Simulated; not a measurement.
# Si2S2Zr2, r2SCAN: a self-consistent calculation at fixed positions

Program: an electronic-structure code (development build), plane waves with its own PAW datasets. The cell is a slab in vacuum. It was generated, and needn't be a real material.

## Input

Lengths are in Å, energies in eV and positions fractional. Keys for the starting density, mixing and convergence are left out.

```yaml
crystal:
  lattice:
    - [7.958079, 0.0, 0.0]
    - [0.048231, -3.49988, 0.0]
    - [0.0, 0.0, 19.09020047]
  atoms:
    - { symbol: Si, position: [0.012782, 0.014596, 0.44741198] }
    - { symbol: Si, position: [0.976513, 0.533039, 0.55474538] }
    - { symbol: S, position: [0.62918, 0.46451, 0.44525462] }
    - { symbol: S, position: [0.387192, 0.059544, 0.54453208] }
    - { symbol: Zr, position: [0.261368, 0.634674, 0.4563381] }
    - { symbol: Zr, position: [0.719996, 0.978069, 0.54847997] }
kpoints:
  mp_grid: { grid: [3, 5, 1], shift: [0.5, 0.0, 0.0] }
magnetization:
  spin_polarized: false
scf:
  occupations: { method: fermi_dirac }
  lower_state_search: "off"
hamiltonian:
  pseudopotentials: { kind: paw }
  xc: r2scan
efield:
  axis: 3
  dipole_correction: true
  amplitude: -0.268
basis:
  ecutwfc: 500
```

## Result

- Free energy: -11479.6228 eV per cell, -1913.2705 eV per atom (its zero depends on the PAW datasets)
- Energy extrapolated to zero smearing: -11479.5512 eV per cell
- Valence electrons: 44
- k-points at the start of the run: 8
- Spin: not polarised

Electrons near each atom are the smooth valence density's integral over a sphere (radii in Å: Si 1.40, S 1.32, Zr 1.40). The spheres may overlap, only waves up to 11 Å⁻¹ are summed, and the values aren't ionic charges.

| Atom | Electrons |
|---|---|
| Si 1 | 3.25 |
| Si 2 | 3.17 |
| S 3 | 5.18 |
| S 4 | 5.35 |
| Zr 5 | 10.04 |
| Zr 6 | 9.94 |

Long-wave Fourier components of the smooth valence density, as its integral over the cell times exp(-iG·r), in electrons:

| h k l | d, Å | Re | Im |
|---|---|---|---|
| 0 0 1 | 19.090 | -41.0 | 0.08 |
| 0 0 2 | 9.545 | 33.0 | -0.12 |
| 1 0 0 | 7.957 | -3.76 | 0.47 |
| 1 0 1 | 7.345 | 0.10 | -0.46 |
| 1 0 -1 | 7.345 | 7.24 | -0.08 |
| 0 0 3 | 6.363 | -22.2 | 0.12 |
| 1 0 2 | 6.112 | 3.23 | 0.16 |
| 1 0 -2 | 6.112 | -9.96 | -0.68 |
| 1 0 3 | 4.970 | -5.95 | 0.22 |
| 1 0 -3 | 4.970 | 11.4 | 1.59 |
| 0 0 4 | 4.773 | 11.1 | -0.11 |
| 1 0 4 | 4.093 | 7.88 | -0.52 |
| 1 0 -4 | 4.093 | -11.5 | -2.38 |
| 2 0 0 | 3.979 | -10.5 | -1.51 |

This state isn't known to be the ground state.
